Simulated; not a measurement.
# Pd3Gd, r2SCAN: a self-consistent calculation at fixed positions

Program: an electronic-structure code (development build), plane waves with its own PAW datasets. The cell is a known structure type with other elements put in, at an estimated volume. It was generated, and needn't be a real material.

## Input

Lengths are in Å, energies in eV and positions fractional. Keys for the starting density, mixing and convergence are left out.

```yaml
crystal:
  lattice:
    - [4.045119, 0.0, 0.0]
    - [0.0, 4.045119, 0.0]
    - [0.0, 0.0, 4.045119]
  atoms:
    - { symbol: Pd, position: [0.0, 0.5, 0.5] }
    - { symbol: Pd, position: [0.5, 0.0, 0.5] }
    - { symbol: Pd, position: [0.5, 0.5, 0.0] }
    - { symbol: Gd, position: [0.0, 0.0, 0.0] }
kpoints:
  mp_grid: { grid: [5, 5, 5], shift: [0.5, 0.5, 0.5] }
magnetization:
  spin_polarized: false
scf:
  occupations: { method: fermi_dirac }
  lower_state_search: standard
hamiltonian:
  pseudopotentials: { kind: paw }
  xc: r2scan
basis:
  ecutwfc: 500
```

## Result

- Free energy: -30298.3860 eV per cell, -7574.5965 eV per atom (its zero depends on the PAW datasets)
- Energy extrapolated to zero smearing: -30298.2781 eV per cell
- Valence electrons: 72
- k-points at the start of the run: 63 (the crystal's symmetry wasn't imposed)
- Spin: not polarised

Electrons near each atom are the smooth valence density's integral over a sphere (radii in Å: Pd 1.40, Gd 1.40). The spheres may overlap, only waves up to 11 Å⁻¹ are summed, and the values aren't ionic charges.

| Atom | Electrons |
|---|---|
| Pd 1 | 17.45 |
| Pd 2 | 17.45 |
| Pd 3 | 17.45 |
| Gd 4 | 16.09 |

Long-wave Fourier components of the smooth valence density, as its integral over the cell times exp(-iG·r), in electrons:

| h k l | d, Å | Re | Im |
|---|---|---|---|
| 0 0 1 | 4.045 | -1.11 | 0.00 |
| 0 1 0 | 4.045 | -1.11 | 0.00 |
| 1 0 0 | 4.045 | -1.11 | 0.00 |
| 0 1 1 | 2.860 | -1.16 | 0.00 |
| 0 1 -1 | 2.860 | -1.16 | 0.00 |
| 1 0 1 | 2.860 | -1.16 | 0.00 |
| 1 0 -1 | 2.860 | -1.16 | 0.00 |
| 1 1 0 | 2.860 | -1.16 | 0.00 |
| 1 -1 0 | 2.860 | -1.16 | 0.00 |
| 1 1 1 | 2.336 | 35.5 | 0.00 |
| 1 1 -1 | 2.336 | 35.5 | 0.00 |
| 1 -1 1 | 2.336 | 35.5 | 0.00 |
| 1 -1 -1 | 2.336 | 35.5 | 0.00 |
| 0 0 2 | 2.023 | 29.3 | 0.00 |

This state isn't known to be the ground state.
